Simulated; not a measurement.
# Bi2Na2Ti2O, r2SCAN: a self-consistent calculation at fixed positions

Program: an electronic-structure code (development build), plane waves with its own PAW datasets. The cell is a known structure type with other elements put in, then strained and with its atoms displaced. It was generated, and needn't be a real material.

## Input

Lengths are in Å, energies in eV and positions fractional. Keys for the starting density, mixing and convergence are left out.

```yaml
crystal:
  lattice:
    - [0.026581, 4.322257, 0.010558]
    - [4.263199, 0.026581, 0.022503]
    - [2.100027, 2.15337, -8.508672]
  atoms:
    - { symbol: Bi, position: [0.124173, 0.12308, 0.755706] }
    - { symbol: Bi, position: [0.866263, 0.871531, 0.238968] }
    - { symbol: Na, position: [0.30422, 0.322025, 0.371059] }
    - { symbol: Na, position: [0.675636, 0.681502, 0.636221] }
    - { symbol: Ti, position: [0.497049, 0.023211, 0.995599] }
    - { symbol: Ti, position: [0.996989, 0.516651, 0.99528] }
    - { symbol: O, position: [0.498635, 0.501787, 0.9981] }
kpoints:
  mp_grid: { grid: [4, 4, 2], shift: [0.0, 0.5, 0.5] }
magnetization:
  spin_polarized: false
scf:
  occupations: { method: fermi_dirac }
  lower_state_search: "off"
hamiltonian:
  pseudopotentials: { kind: paw }
  xc: r2scan
basis:
  ecutwfc: 500
```

## Result

- Free energy: -33381.5718 eV per cell, -4768.7960 eV per atom (its zero depends on the PAW datasets)
- Energy extrapolated to zero smearing: -33381.5077 eV per cell
- Valence electrons: 78
- k-points at the start of the run: 16
- Spin: not polarised

Electrons near each atom are the smooth valence density's integral over a sphere (radii in Å: Bi 1.40, Na 1.40, Ti 1.40, O 0.95). The spheres may overlap, only waves up to 11 Å⁻¹ are summed, and the values aren't ionic charges.

| Atom | Electrons |
|---|---|
| Bi 1 | 13.07 |
| Bi 2 | 13.05 |
| Na 3 | 8.23 |
| Na 4 | 8.24 |
| Ti 5 | 10.85 |
| Ti 6 | 10.81 |
| O 7 | 5.69 |

Long-wave Fourier components of the smooth valence density, as its integral over the cell times exp(-iG·r), in electrons:

| h k l | d, Å | Re | Im |
|---|---|---|---|
| 0 0 1 | 8.525 | 18.0 | 0.99 |
| 0 0 2 | 4.262 | 0.40 | 0.51 |
| 1 0 0 | 4.194 | 3.66 | 0.03 |
| 1 0 1 | 4.185 | 4.78 | 0.42 |
| 0 1 0 | 4.146 | 3.33 | 0.01 |
| 0 1 1 | 4.125 | 4.87 | 0.34 |
| 1 0 -1 | 3.448 | -4.17 | 0.97 |
| 1 0 2 | 3.432 | -2.53 | -0.58 |
| 0 1 -1 | 3.427 | -3.69 | -0.04 |
| 0 1 2 | 3.393 | -2.93 | -1.72 |
| 1 1 1 | 3.054 | 19.4 | 2.62 |
| 1 -1 0 | 3.016 | 19.4 | -0.81 |
| 1 1 0 | 2.885 | -18.7 | 1.02 |
| 1 1 2 | 2.865 | -16.5 | 0.90 |

This state isn't known to be the ground state.
